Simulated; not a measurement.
# O12Cu4Ge4, PBE +U: a self-consistent calculation at fixed positions

Program: an electronic-structure code (development build), plane waves with its own PAW datasets. The cell matches entry 1520902 of the Crystallography Open Database, at 1.032 times its volume per atom.

## Input

Lengths are in Å, energies in eV and positions fractional. Keys for the starting density, mixing and convergence are left out.

```yaml
crystal:
  lattice:
    - [4.77205599, 0.0, 2.94439988]
    - [0.0, 7.97656793, 0.0]
    - [4.77205599, 0.0, -2.94439988]
  atoms:
    - { symbol: O, position: [0.3836, 0.0753, 0.8836] }
    - { symbol: O, position: [0.8836, 0.0753, 0.3836] }
    - { symbol: O, position: [0.1164, 0.9247, 0.6164] }
    - { symbol: O, position: [0.6164, 0.9247, 0.1164] }
    - { symbol: O, position: [0.3836, 0.4247, 0.8836] }
    - { symbol: O, position: [0.8836, 0.4247, 0.3836] }
    - { symbol: O, position: [0.1164, 0.5753, 0.6164] }
    - { symbol: O, position: [0.6164, 0.5753, 0.1164] }
    - { symbol: Cu, position: [0.25, 0.0, 0.25], spin: 1.0 }
    - { symbol: Cu, position: [0.75, 0.0, 0.75], spin: -1.0 }
    - { symbol: Cu, position: [0.25, 0.5, 0.25], spin: 1.0 }
    - { symbol: Cu, position: [0.75, 0.5, 0.75], spin: -1.0 }
    - { symbol: Ge, position: [0.27575, 0.25, 0.77575] }
    - { symbol: Ge, position: [0.77575, 0.25, 0.27575] }
    - { symbol: Ge, position: [0.22425, 0.75, 0.72425] }
    - { symbol: Ge, position: [0.72425, 0.75, 0.22425] }
    - { symbol: O, position: [0.42125, 0.25, 0.42125] }
    - { symbol: O, position: [0.92125, 0.25, 0.92125] }
    - { symbol: O, position: [0.07875, 0.75, 0.07875] }
    - { symbol: O, position: [0.57875, 0.75, 0.57875] }
kpoints:
  mp_grid: { grid: [4, 3, 4], shift: [0.0, 0.5, 0.0] }
magnetization:
  spin_polarized: true
scf:
  occupations: { method: fermi_dirac, width: 0.0132 }
hamiltonian:
  pseudopotentials: { kind: paw }
  xc: pbe
  hubbard:
    projectors: all-electron-ortho-atomic
    sites: [{ species: Cu, l: d, u_eff: 1.97 }]
total_charge: -2
basis:
  ecutwfc: 420
```

## Result

- Free energy: -50460.7900 eV per cell, -2523.0395 eV per atom (its zero depends on the PAW datasets)
- Energy extrapolated to zero smearing: -50460.7857 eV per cell
- Valence electrons: 206
- k-points at the start of the run: 14
- Spin: collinear

Electrons near each atom are the smooth valence density's integral over a sphere (radii in Å: O 0.95, Cu 1.40, Ge 1.40). The spheres may overlap, only waves up to 11 Å⁻¹ are summed, and the values aren't ionic charges. The spin moments are the program's own, from other spheres that don't overlap.

| Atom | Electrons | Spin moment, μB |
|---|---|---|
| O 1 | 5.83 | 0.00 |
| O 2 | 5.83 | 0.00 |
| O 3 | 5.83 | 0.00 |
| O 4 | 5.83 | 0.00 |
| O 5 | 5.83 | 0.00 |
| O 6 | 5.83 | 0.00 |
| O 7 | 5.83 | 0.00 |
| O 8 | 5.83 | 0.00 |
| Cu 9 | 19.21 | 0.32 |
| Cu 10 | 19.21 | -0.32 |
| Cu 11 | 19.21 | 0.32 |
| Cu 12 | 19.21 | -0.32 |
| Ge 13 | 15.10 | 0.00 |
| Ge 14 | 15.10 | 0.00 |
| Ge 15 | 15.10 | 0.00 |
| Ge 16 | 15.10 | 0.00 |
| O 17 | 5.82 | 0.00 |
| O 18 | 5.82 | 0.00 |
| O 19 | 5.82 | 0.00 |
| O 20 | 5.82 | 0.00 |

Long-wave Fourier components of the smooth valence density, as its integral over the cell times exp(-iG·r), in electrons:

| h k l | d, Å | Re | Im |
|---|---|---|---|
| 1 0 1 | 4.772 | -16.4 | 0.00 |
| 1 1 1 | 4.095 | -15.6 | 0.00 |
| 1 -1 1 | 4.095 | 15.6 | 0.00 |
| 0 2 0 | 3.988 | 24.9 | 0.00 |
| 1 2 1 | 3.060 | -107 | 0.00 |
| 1 -2 1 | 3.060 | -107 | 0.00 |
| 1 0 -1 | 2.944 | 2.45 | 0.00 |
| 0 0 2 | 2.506 | -73.8 | 0.00 |
| 2 0 0 | 2.506 | -73.8 | 0.00 |
| 0 1 2 | 2.391 | 37.2 | 0.00 |
| 0 1 -2 | 2.391 | -37.2 | 0.00 |
| 2 1 0 | 2.391 | 37.2 | 0.00 |
| 2 -1 0 | 2.391 | -37.2 | 0.00 |
| 2 0 2 | 2.386 | 43.2 | 0.00 |

This state isn't known to be the ground state.
